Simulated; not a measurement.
# O6W2, PBE with spin-orbit coupling: a self-consistent calculation at fixed positions

Program: an electronic-structure code (development build), plane waves with its own PAW datasets. The cell is strained, with displaced atoms. It was generated, and needn't be a real material.

## Input

Lengths are in Å, energies in eV and positions fractional. Keys for the starting density, mixing and convergence are left out.

```yaml
crystal:
  lattice:
    - [5.53971491, -0.0122914, 0.02581262]
    - [-0.0122914, 5.4901704, -0.07707013]
    - [0.01739263, -0.05193013, 3.76536778]
  atoms:
    - { symbol: O, position: [0.26380614, 0.25338627, 0.47533085] }
    - { symbol: O, position: [0.74547854, 0.76991056, 0.51895755] }
    - { symbol: W, position: [0.23934874, 0.24885933, 0.9319678] }
    - { symbol: W, position: [0.74882656, 0.76825212, 0.08616585] }
    - { symbol: O, position: [0.99529752, 0.01756196, 0.0104094] }
    - { symbol: O, position: [0.49959212, 0.99569854, 0.99400475] }
    - { symbol: O, position: [0.50473164, 0.49732247, 0.98679577] }
    - { symbol: O, position: [0.99443432, 0.49402664, 0.98859451] }
kpoints:
  mp_grid: { grid: [3, 4, 5], shift: [0.0, 0.0, 0.5] }
magnetization:
  noncollinear: true
  spin_orbit: true
scf:
  occupations: { method: fermi_dirac }
hamiltonian:
  pseudopotentials: { kind: paw_fr }
  xc: pbe
basis:
  ecutwfc: 420
```

## Result

- Free energy: -24224.6463 eV per cell, -3028.0808 eV per atom (its zero depends on the PAW datasets)
- Energy extrapolated to zero smearing: -24224.6404 eV per cell
- Valence electrons: 64
- k-points at the start of the run: 31
- Spin: spinor wavefunctions, with every site's spin moment under 0.01 μB

Electrons near each atom are the smooth valence density's integral over a sphere (radii in Å: O 0.95, W 1.40). The spheres may overlap, only waves up to 11 Å⁻¹ are summed, and the values aren't ionic charges.

| Atom | Electrons |
|---|---|
| O 1 | 5.88 |
| O 2 | 5.98 |
| W 3 | 13.48 |
| W 4 | 13.65 |
| O 5 | 5.79 |
| O 6 | 5.73 |
| O 7 | 5.67 |
| O 8 | 5.71 |

Long-wave Fourier components of the smooth valence density, as its integral over the cell times exp(-iG·r), in electrons:

| h k l | d, Å | Re | Im |
|---|---|---|---|
| 1 0 0 | 5.540 | -0.05 | 0.53 |
| 0 1 0 | 5.489 | 1.80 | -0.92 |
| 1 -1 0 | 3.907 | 27.7 | 2.72 |
| 1 1 0 | 3.891 | -27.7 | 0.33 |
| 0 0 1 | 3.764 | 25.5 | -0.42 |
| 0 1 -1 | 3.145 | -5.40 | 0.17 |
| 1 0 1 | 3.127 | 6.60 | -0.21 |
| 1 0 -1 | 3.100 | -4.72 | 0.27 |
| 0 1 1 | 3.065 | 5.83 | -2.16 |
| 2 0 0 | 2.770 | -4.33 | -0.21 |
| 1 -1 1 | 2.747 | 3.07 | 0.02 |
| 0 2 0 | 2.744 | -4.18 | 2.38 |
| 1 1 -1 | 2.723 | -3.44 | -1.92 |
| 1 1 1 | 2.688 | -2.22 | -1.08 |

This state isn't known to be the ground state.
